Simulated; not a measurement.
# O2F4Sn4, a composed functional: a self-consistent calculation at fixed positions

Program: an electronic-structure code (development build), plane waves with its own PAW datasets. The cell matches entry 2106752 of the Crystallography Open Database, at 1.004 times its volume per atom.

## Input

Lengths are in Å, energies in eV and positions fractional. Keys for the starting density, mixing and convergence are left out.

```yaml
crystal:
  lattice:
    - [4.654057, 4.043262, 0.0]
    - [4.654057, -4.043262, 0.0]
    - [0.698299, 0.0, -5.0324]
  atoms:
    - { symbol: O, position: [0.392, 0.392, 0.697] }
    - { symbol: O, position: [0.608, 0.608, 0.303] }
    - { symbol: F, position: [0.854, 0.496, 0.801] }
    - { symbol: F, position: [0.504, 0.146, 0.199] }
    - { symbol: F, position: [0.146, 0.504, 0.199] }
    - { symbol: F, position: [0.496, 0.854, 0.801] }
    - { symbol: Sn, position: [0.2964, 0.7036, 0.5] }
    - { symbol: Sn, position: [0.7036, 0.2964, 0.5] }
    - { symbol: Sn, position: [0.2167, 0.2167, 0.9857] }
    - { symbol: Sn, position: [0.7833, 0.7833, 0.0143] }
kpoints:
  mp_grid: { grid: [2, 2, 3], shift: [0, 0, 0] }
magnetization:
  spin_polarized: false
scf:
  occupations: { method: fermi_dirac }
hamiltonian:
  pseudopotentials: { kind: paw }
  xc: { exchange: pbe, correlation: pbe, exx: { coeff: 0.142 } }
basis:
  ecutwfc: 420
```

## Result

The hybrid ran on the mesh above. Its free energy and density were then corrected to a 3×3×4 mesh, by adding the change that a PBE run showed between the two meshes.

- Free energy: -28474.7490 eV per cell, -2847.4749 eV per atom (its zero depends on the PAW datasets)
- Valence electrons: 96
- k-points at the start of the run: 6
- Spin: not polarised

Electrons near each atom are the smooth valence density's integral over a sphere (radii in Å: O 0.95, F 0.96, Sn 1.40). The spheres may overlap, only waves up to 11 Å⁻¹ are summed, and the values aren't ionic charges.

| Atom | Electrons |
|---|---|
| O 1 | 5.76 |
| O 2 | 5.76 |
| F 3 | 6.72 |
| F 4 | 6.72 |
| F 5 | 6.72 |
| F 6 | 6.72 |
| Sn 7 | 12.15 |
| Sn 8 | 12.15 |
| Sn 9 | 12.21 |
| Sn 10 | 12.21 |

Long-wave Fourier components of the smooth valence density, as its integral over the cell times exp(-iG·r), in electrons:

| h k l | d, Å | Re | Im |
|---|---|---|---|
| 0 1 0 | 6.079 | -15.7 | 0.00 |
| 1 0 0 | 6.079 | -15.7 | 0.00 |
| 0 0 1 | 5.032 | 4.48 | 0.00 |
| 1 1 0 | 4.610 | -10.6 | 0.00 |
| 0 1 1 | 4.062 | 9.83 | 0.00 |
| 1 0 1 | 4.062 | 9.83 | 0.00 |
| 1 -1 0 | 4.043 | -1.71 | 0.00 |
| 0 1 -1 | 3.715 | 11.6 | 0.00 |
| 1 0 -1 | 3.715 | 11.6 | 0.00 |
| 1 1 1 | 3.659 | -30.9 | 0.00 |
| 1 1 -1 | 3.188 | -46.4 | 0.00 |
| 1 -1 1 | 3.152 | 23.5 | 0.00 |
| 1 -1 -1 | 3.152 | 23.5 | 0.00 |
| 0 2 0 | 3.040 | -18.4 | 0.00 |

This state isn't known to be the ground state.
